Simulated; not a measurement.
# HgSbF6, a composed functional: a self-consistent calculation at fixed positions

Program: an electronic-structure code (development build), plane waves with its own PAW datasets. The cell is a known structure type with other elements put in, at an estimated volume, with no exact symmetry. It was generated, and needn't be a real material.

## Input

Lengths are in Å, energies in eV and positions fractional. Keys for the starting density, mixing and convergence are left out.

```yaml
crystal:
  lattice:
    - [0.03425402, 6.04449776, 0.08652841]
    - [6.13871495, 0.03425402, -0.01453051]
    - [3.09756945, 2.97336464, -4.69600135]
  atoms:
    - { symbol: Hg, position: [0.99631, 0.000824, 0.002351] }
    - { symbol: Sb, position: [0.497772, 0.492546, 0.00633] }
    - { symbol: F, position: [0.238251, 0.249737, 0.000435] }
    - { symbol: F, position: [0.247685, 0.751537, 0.999726] }
    - { symbol: F, position: [0.765209, 0.766286, 0.998604] }
    - { symbol: F, position: [0.759865, 0.249019, 0.993265] }
    - { symbol: F, position: [0.217566, 0.217783, 0.566618] }
    - { symbol: F, position: [0.794396, 0.78453, 0.431615] }
kpoints:
  mp_grid: { grid: [4, 4, 4], shift: [0.5, 0.0, 0.0] }
magnetization:
  spin_polarized: false
scf:
  occupations: { method: methfessel_paxton, width: 0.0372 }
  lower_state_search: "off"
hamiltonian:
  pseudopotentials: { kind: paw }
  xc:
    exchange: { pbe: { weight: 1.0, kappa: 0.932, mu: 0.2779 } }
    correlation: { pbe: { weight: 1.0, beta: 0.0388 } }
basis:
  ecutwfc: 420
```

## Result

- Free energy: -25381.5890 eV per cell, -3172.6986 eV per atom (its zero depends on the PAW datasets)
- Energy extrapolated to zero smearing: -25381.5889 eV per cell
- Valence electrons: 77
- k-points at the start of the run: 32
- Spin: not polarised

Electrons near each atom are the smooth valence density's integral over a sphere (radii in Å: Hg 1.40, Sb 1.40, F 0.96). The spheres may overlap, only waves up to 11 Å⁻¹ are summed, and the values aren't ionic charges.

| Atom | Electrons |
|---|---|
| Hg 1 | 18.79 |
| Sb 2 | 12.56 |
| F 3 | 6.68 |
| F 4 | 6.68 |
| F 5 | 6.68 |
| F 6 | 6.70 |
| F 7 | 6.64 |
| F 8 | 6.65 |

Long-wave Fourier components of the smooth valence density, as its integral over the cell times exp(-iG·r), in electrons:

| h k l | d, Å | Re | Im |
|---|---|---|---|
| 0 1 1 | 5.161 | 8.55 | -0.41 |
| 1 0 0 | 5.159 | 9.54 | 0.08 |
| 0 1 0 | 5.138 | 8.30 | -0.65 |
| 1 0 1 | 5.028 | 8.39 | 0.35 |
| 0 0 1 | 4.731 | 41.0 | -0.42 |
| 1 1 1 | 4.331 | 38.8 | 0.45 |
| 1 -1 0 | 4.282 | 38.5 | 0.47 |
| 1 1 0 | 3.221 | 12.0 | 1.65 |
| 1 -1 -1 | 3.212 | 11.9 | 1.91 |
| 1 1 2 | 3.168 | 11.6 | 0.84 |
| 1 -1 1 | 3.138 | 11.4 | 0.24 |
| 0 2 1 | 3.069 | 10.4 | 0.93 |
| 2 0 1 | 3.021 | 10.2 | 0.00 |
| 1 0 -1 | 2.829 | -1.57 | 0.25 |

This state isn't known to be the ground state.
